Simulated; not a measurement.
# Sm3Ge4Li4, a composed functional: a self-consistent calculation at fixed positions

Program: an electronic-structure code (development build), plane waves with its own PAW datasets. The cell is strained, with displaced atoms. It was generated, and needn't be a real material.

## Input

Lengths are in Å, energies in eV and positions fractional. Keys for the starting density, mixing and convergence are left out.

```yaml
crystal:
  lattice:
    - [-0.066941, 6.942578, 0.044739]
    - [4.418366, -0.043171, -0.027087]
    - [2.220718, 3.401765, -7.373416]
  atoms:
    - { symbol: Sm, position: [0.006569, 0.017206, 0.007312] }
    - { symbol: Sm, position: [0.376515, 0.880973, 0.238931] }
    - { symbol: Sm, position: [0.629123, 0.144907, 0.750116] }
    - { symbol: Ge, position: [0.690946, 0.464743, 0.990834] }
    - { symbol: Ge, position: [0.297774, 0.48122, 0.015662] }
    - { symbol: Ge, position: [0.222585, 0.221848, 0.578105] }
    - { symbol: Ge, position: [0.795437, 0.783929, 0.426874] }
    - { symbol: Li, position: [0.645854, 0.332123, 0.334397] }
    - { symbol: Li, position: [0.006349, 0.317479, 0.357107] }
    - { symbol: Li, position: [0.347937, 0.671271, 0.639867] }
    - { symbol: Li, position: [0.972986, 0.643331, 0.651643] }
kpoints:
  mp_grid: { grid: [3, 4, 3], shift: [0.0, 0.0, 0.0] }
magnetization:
  spin_polarized: false
scf:
  occupations: { method: cold, width: 0.1898 }
  lower_state_search: "off"
hamiltonian:
  pseudopotentials: { kind: paw }
  xc: { exchange: { rpw86: 0.37, pbe: 0.63 }, correlation: lyp }
basis:
  ecutwfc: 420
```

## Result

- Free energy: -42820.1901 eV per cell, -3892.7446 eV per atom (its zero depends on the PAW datasets)
- Energy extrapolated to zero smearing: -42820.2097 eV per cell
- Valence electrons: 116
- k-points at the start of the run: 19
- Spin: not polarised

Electrons near each atom are the smooth valence density's integral over a sphere (radii in Å: Sm 1.40, Ge 1.40, Li 1.40). The spheres may overlap, only waves up to 11 Å⁻¹ are summed, and the values aren't ionic charges.

| Atom | Electrons |
|---|---|
| Sm 1 | 13.70 |
| Sm 2 | 13.69 |
| Sm 3 | 13.68 |
| Ge 4 | 13.07 |
| Ge 5 | 13.07 |
| Ge 6 | 12.96 |
| Ge 7 | 13.00 |
| Li 8 | 2.84 |
| Li 9 | 2.92 |
| Li 10 | 2.88 |
| Li 11 | 2.91 |

Long-wave Fourier components of the smooth valence density, as its integral over the cell times exp(-iG·r), in electrons:

| h k l | d, Å | Re | Im |
|---|---|---|---|
| 0 0 1 | 7.381 | 11.5 | -0.94 |
| 1 0 0 | 6.313 | -5.95 | -0.58 |
| 1 0 1 | 6.251 | -8.85 | -1.72 |
| 0 1 1 | 4.246 | 8.67 | -6.52 |
| 0 1 0 | 4.218 | 3.81 | -6.72 |
| 1 0 -1 | 4.039 | 1.96 | -0.59 |
| 1 0 2 | 3.990 | -3.73 | 0.19 |
| 1 -1 0 | 3.760 | 14.0 | -2.27 |
| 1 1 1 | 3.695 | 17.8 | -1.23 |
| 0 0 2 | 3.691 | 21.2 | -3.82 |
| 2 0 1 | 3.471 | 29.3 | -5.44 |
| 1 -1 -1 | 3.374 | -3.72 | 0.83 |
| 1 -1 1 | 3.327 | -0.01 | -0.50 |
| 1 1 2 | 3.308 | 1.52 | 1.63 |

This state isn't known to be the ground state.
